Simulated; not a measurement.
# B6Ag4Li6, PBE: a self-consistent calculation at fixed positions

Program: an electronic-structure code (development build), plane waves with its own PAW datasets. The cell is a known structure type with other elements put in, then strained and with its atoms displaced. It was generated, and needn't be a real material.

## Input

Lengths are in Å, energies in eV and positions fractional. Keys for the starting density, mixing and convergence are left out.

```yaml
crystal:
  lattice:
    - [5.515474, -0.085431, 0.223684]
    - [-0.085431, 5.576512, -0.123592]
    - [0.22771, -0.125817, 5.705874]
  atoms:
    - { symbol: B, position: [0.253995, 0.279718, 0.25359] }
    - { symbol: B, position: [0.265267, 0.23042, 0.733898] }
    - { symbol: B, position: [0.759826, 0.751018, 0.738901] }
    - { symbol: B, position: [0.740222, 0.766319, 0.262077] }
    - { symbol: Ag, position: [0.006162, 0.008996, 0.995643] }
    - { symbol: Ag, position: [0.491712, 0.982257, 0.498795] }
    - { symbol: Ag, position: [0.513444, 0.499645, 0.988571] }
    - { symbol: Ag, position: [0.025474, 0.494693, 0.509584] }
    - { symbol: Li, position: [0.97322, 0.996377, 0.500934] }
    - { symbol: Li, position: [0.498817, 0.995548, 0.010838] }
    - { symbol: Li, position: [0.507893, 0.491802, 0.507776] }
    - { symbol: Li, position: [0.999592, 0.517075, 0.011589] }
    - { symbol: B, position: [0.267611, 0.75772, 0.247266] }
    - { symbol: B, position: [0.757114, 0.237479, 0.754647] }
    - { symbol: Li, position: [0.754072, 0.2386, 0.242848] }
    - { symbol: Li, position: [0.242045, 0.748261, 0.740128] }
kpoints:
  mp_grid: { grid: [3, 3, 3], shift: [0.5, 0.0, 0.0] }
magnetization:
  spin_polarized: false
scf:
  occupations: { method: methfessel_paxton, width: 0.155 }
  lower_state_search: "off"
hamiltonian:
  pseudopotentials: { kind: paw }
  xc: pbe
basis:
  ecutwfc: 420
```

## Result

- Free energy: -32515.9088 eV per cell, -2032.2443 eV per atom (its zero depends on the PAW datasets)
- Energy extrapolated to zero smearing: -32515.9081 eV per cell
- Valence electrons: 112
- k-points at the start of the run: 14
- Spin: not polarised

Electrons near each atom are the smooth valence density's integral over a sphere (radii in Å: B 1.15, Ag 1.40, Li 1.40). The spheres may overlap, only waves up to 11 Å⁻¹ are summed, and the values aren't ionic charges.

| Atom | Electrons |
|---|---|
| B 1 | 2.46 |
| B 2 | 2.46 |
| B 3 | 2.45 |
| B 4 | 2.46 |
| Ag 5 | 18.32 |
| Ag 6 | 18.47 |
| Ag 7 | 18.36 |
| Ag 8 | 18.39 |
| Li 9 | 3.31 |
| Li 10 | 3.22 |
| Li 11 | 3.21 |
| Li 12 | 3.10 |
| B 13 | 2.44 |
| B 14 | 2.42 |
| Li 15 | 3.29 |
| Li 16 | 3.50 |

Long-wave Fourier components of the smooth valence density, as its integral over the cell times exp(-iG·r), in electrons:

| h k l | d, Å | Re | Im |
|---|---|---|---|
| 0 0 1 | 5.688 | -0.60 | 2.32 |
| 0 1 0 | 5.571 | 0.47 | 0.66 |
| 1 0 0 | 5.500 | -0.41 | -2.20 |
| 1 0 1 | 4.121 | 0.87 | 4.28 |
| 0 1 -1 | 4.067 | 0.58 | -0.50 |
| 1 -1 0 | 3.970 | -0.40 | 3.17 |
| 0 1 1 | 3.898 | -0.51 | -3.42 |
| 1 1 0 | 3.860 | 0.85 | -2.00 |
| 1 0 -1 | 3.806 | -0.43 | 2.81 |
| 1 -1 1 | 3.398 | 46.8 | -3.58 |
| 1 1 1 | 3.234 | 45.1 | -1.14 |
| 1 1 -1 | 3.156 | 44.3 | -3.12 |
| 1 -1 -1 | 3.130 | 42.4 | -5.38 |
| 0 0 2 | 2.844 | 44.6 | -0.20 |

This state isn't known to be the ground state.
